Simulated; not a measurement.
# AgBrCd2F4, a composed functional: a self-consistent calculation at fixed positions

Program: an electronic-structure code (development build), plane waves with its own PAW datasets. The cell is a stack of two films. It was generated, and needn't be a real material.

## Input

Lengths are in Å, energies in eV and positions fractional. Keys for the starting density, mixing and convergence are left out.

```yaml
crystal:
  lattice:
    - [3.984757, -0.043297, -0.012492]
    - [2.029874, -3.385594, 0.012143]
    - [-0.032488, -0.055221, 10.358116]
  atoms:
    - { symbol: Ag, position: [0.265914, 0.678319, 0.260892] }
    - { symbol: Br, position: [0.592359, 0.053975, 0.085527] }
    - { symbol: Cd, position: [0.461417, 0.291989, 0.516899] }
    - { symbol: Cd, position: [0.812974, 0.614902, 0.802293] }
    - { symbol: F, position: [0.800527, 0.619842, 0.599489] }
    - { symbol: F, position: [0.159272, 0.945627, 0.873107] }
    - { symbol: F, position: [0.207308, 0.916038, 0.449532] }
    - { symbol: F, position: [0.514457, 0.292463, 0.74319] }
kpoints:
  mp_grid: { grid: [5, 5, 2], shift: [0.5, 0.5, 0.0] }
magnetization:
  spin_polarized: false
scf:
  occupations: { method: fermi_dirac }
  lower_state_search: "off"
hamiltonian:
  pseudopotentials: { kind: paw }
  xc: { exchange: b88, correlation: lyp }
basis:
  ecutwfc: 420
```

## Result

- Free energy: -30184.9828 eV per cell, -3773.1228 eV per atom (its zero depends on the PAW datasets)
- Energy extrapolated to zero smearing: -30184.9651 eV per cell
- Valence electrons: 94
- k-points at the start of the run: 26
- Spin: not polarised

Electrons near each atom are the smooth valence density's integral over a sphere (radii in Å: Ag 1.40, Br 1.40, Cd 1.40, F 0.96). The spheres may overlap, only waves up to 11 Å⁻¹ are summed, and the values aren't ionic charges.

| Atom | Electrons |
|---|---|
| Ag 1 | 17.90 |
| Br 2 | 5.97 |
| Cd 3 | 18.48 |
| Cd 4 | 18.56 |
| F 5 | 6.71 |
| F 6 | 6.66 |
| F 7 | 6.70 |
| F 8 | 6.70 |

Long-wave Fourier components of the smooth valence density, as its integral over the cell times exp(-iG·r), in electrons:

| h k l | d, Å | Re | Im |
|---|---|---|---|
| 0 0 1 | 10.357 | -16.0 | 12.3 |
| 0 0 2 | 5.179 | -9.92 | 8.05 |
| 1 1 0 | 3.462 | 3.79 | 10.8 |
| 0 0 3 | 3.453 | -28.6 | 5.45 |
| 1 0 0 | 3.395 | -12.0 | -6.31 |
| 0 1 0 | 3.363 | -12.5 | 9.92 |
| 1 1 1 | 3.283 | 4.19 | -33.3 |
| 1 1 -1 | 3.283 | -11.5 | 11.6 |
| 1 0 -1 | 3.237 | 38.8 | 3.83 |
| 1 0 1 | 3.216 | -13.4 | 10.8 |
| 0 1 1 | 3.209 | 12.5 | 2.69 |
| 0 1 -1 | 3.189 | -0.92 | 18.0 |
| 1 1 2 | 2.878 | 8.07 | 11.9 |
| 1 1 -2 | 2.878 | -13.9 | -1.31 |

This state isn't known to be the ground state.
